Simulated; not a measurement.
# Ni2Ga3CuTb3, PBE: a self-consistent calculation at fixed positions

Program: an electronic-structure code (development build), plane waves with its own PAW datasets. The cell is a crystal's, with a point defect. It was generated, and needn't be a real material.

## Input

Lengths are in Å, energies in eV and positions fractional. Keys for the starting density, mixing and convergence are left out.

```yaml
crystal:
  lattice:
    - [7.113612, -0.002967, 0.065099]
    - [-3.559375, 6.100645, -0.057176]
    - [0.037506, -0.016383, 4.074962]
  atoms:
    - { symbol: Ni, position: [0.003762, 0.995258, 0.487492] }
    - { symbol: Ga, position: [0.243339, 0.003133, 0.998418] }
    - { symbol: Ga, position: [0.7482, 0.752023, 0.998664] }
    - { symbol: Ga, position: [0.997016, 0.238727, 0.99855] }
    - { symbol: Ni, position: [0.335264, 0.662589, 0.991269] }
    - { symbol: Cu, position: [0.670438, 0.338221, 0.999769] }
    - { symbol: Tb, position: [0.551263, 0.996204, 0.501995] }
    - { symbol: Tb, position: [0.452605, 0.455393, 0.498143] }
    - { symbol: Tb, position: [0.993899, 0.546481, 0.513559] }
kpoints:
  mp_grid: { grid: [3, 3, 5], shift: [0.5, 0.5, 0.5] }
magnetization:
  spin_polarized: false
scf:
  occupations: { method: fermi_dirac }
  lower_state_search: "off"
hamiltonian:
  pseudopotentials: { kind: paw }
  xc: pbe
basis:
  ecutwfc: 420
```

## Result

- Free energy: -59474.0303 eV per cell, -6608.2256 eV per atom (its zero depends on the PAW datasets)
- Energy extrapolated to zero smearing: -59472.8091 eV per cell
- Valence electrons: 151
- k-points at the start of the run: 23
- Spin: not polarised

Electrons near each atom are the smooth valence density's integral over a sphere (radii in Å: Ni 1.38, Ga 1.40, Cu 1.40, Tb 1.40). The spheres may overlap, only waves up to 11 Å⁻¹ are summed, and the values aren't ionic charges.

| Atom | Electrons |
|---|---|
| Ni 1 | 17.42 |
| Ga 2 | 12.00 |
| Ga 3 | 12.06 |
| Ga 4 | 11.99 |
| Ni 5 | 17.53 |
| Cu 6 | 18.58 |
| Tb 7 | 16.88 |
| Tb 8 | 16.89 |
| Tb 9 | 16.89 |

Long-wave Fourier components of the smooth valence density, as its integral over the cell times exp(-iG·r), in electrons:

| h k l | d, Å | Re | Im |
|---|---|---|---|
| 1 -1 0 | 6.146 | -1.39 | -0.66 |
| 1 0 0 | 6.143 | -3.13 | 1.99 |
| 0 1 0 | 6.099 | -3.75 | 0.11 |
| 0 0 1 | 4.074 | 5.45 | 1.17 |
| 2 -1 0 | 3.556 | 20.6 | -0.17 |
| 1 -2 0 | 3.531 | 21.9 | -4.44 |
| 1 1 0 | 3.529 | 21.8 | -6.11 |
| 1 -1 1 | 3.428 | -7.12 | -2.79 |
| 1 0 1 | 3.414 | -7.07 | 0.44 |
| 0 1 -1 | 3.401 | -6.91 | 0.41 |
| 1 0 -1 | 3.377 | -8.11 | 1.23 |
| 0 1 1 | 3.375 | -8.86 | -3.98 |
| 1 -1 -1 | 3.365 | -6.27 | 2.73 |
| 2 -2 0 | 3.073 | 19.6 | 0.19 |

This state isn't known to be the ground state.
